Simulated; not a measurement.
# Fe2Sb4, HSE06: a self-consistent calculation at fixed positions

Program: an electronic-structure code (development build), plane waves with its own PAW datasets. The cell matches entry 9012580 of the Crystallography Open Database, at 0.998 times its volume per atom.

## Input

Lengths are in Å, energies in eV and positions fractional. Keys for the starting density, mixing and convergence are left out.

```yaml
crystal:
  lattice:
    - [5.82949592, 0.0, 0.0]
    - [0.0, 6.73178451, 0.0]
    - [0.0, 0.0, 3.19548884]
  atoms:
    - { symbol: Fe, position: [0.0, 0.0, 0.0], spin: 4.0 }
    - { symbol: Fe, position: [0.5, 0.5, 0.5], spin: -4.0 }
    - { symbol: Sb, position: [0.1885, 0.3561, 0.0] }
    - { symbol: Sb, position: [0.8115, 0.6439, 0.0] }
    - { symbol: Sb, position: [0.6885, 0.1439, 0.5] }
    - { symbol: Sb, position: [0.3115, 0.8561, 0.5] }
kpoints:
  mp_grid: { grid: [3, 3, 6], shift: [0, 0, 0] }
magnetization:
  spin_polarized: true
scf:
  occupations: { method: cold, width: 0.0877 }
hamiltonian:
  pseudopotentials: { kind: paw }
  xc: hse06
basis:
  ecutwfc: 420
```

## Result

- Free energy: -34912.4571 eV per cell, -5818.7429 eV per atom (its zero depends on the PAW datasets)
- Energy extrapolated to zero smearing: -34912.4579 eV per cell
- Valence electrons: 92
- k-points at the start of the run: 20
- Spin: collinear
- Total spin moment of the cell: about 0.0 μB

Electrons near each atom are the smooth valence density's integral over a sphere (radii in Å: Fe 1.40, Sb 1.40). The spheres may overlap, only waves up to 11 Å⁻¹ are summed, and the values aren't ionic charges. The spin moments are the program's own, from other spheres that don't overlap.

| Atom | Electrons | Spin moment, μB |
|---|---|---|
| Fe 1 | 15.75 | 2.61 |
| Fe 2 | 15.75 | -2.61 |
| Sb 3 | 13.18 | 0.04 |
| Sb 4 | 13.18 | 0.04 |
| Sb 5 | 13.18 | -0.04 |
| Sb 6 | 13.18 | -0.04 |

Long-wave Fourier components of the smooth valence density, as its integral over the cell times exp(-iG·r), in electrons:

| h k l | d, Å | Re | Im |
|---|---|---|---|
| 1 1 0 | 4.407 | 16.4 | 0.00 |
| 1 -1 0 | 4.407 | 16.4 | 0.00 |
| 0 2 0 | 3.366 | 15.2 | 0.00 |
| 1 2 0 | 2.915 | 31.1 | 0.00 |
| 1 -2 0 | 2.915 | -31.1 | 0.00 |
| 2 0 0 | 2.915 | -2.39 | 0.00 |
| 0 1 1 | 2.887 | 1.20 | 0.00 |
| 0 1 -1 | 2.887 | 1.20 | 0.00 |
| 1 0 1 | 2.802 | 34.7 | 0.00 |
| 1 0 -1 | 2.802 | 34.7 | 0.00 |
| 2 1 0 | 2.675 | -17.5 | 0.00 |
| 2 -1 0 | 2.675 | 17.5 | 0.00 |
| 1 1 1 | 2.587 | -22.5 | 0.00 |
| 1 1 -1 | 2.587 | -22.5 | 0.00 |

This state isn't known to be the ground state.
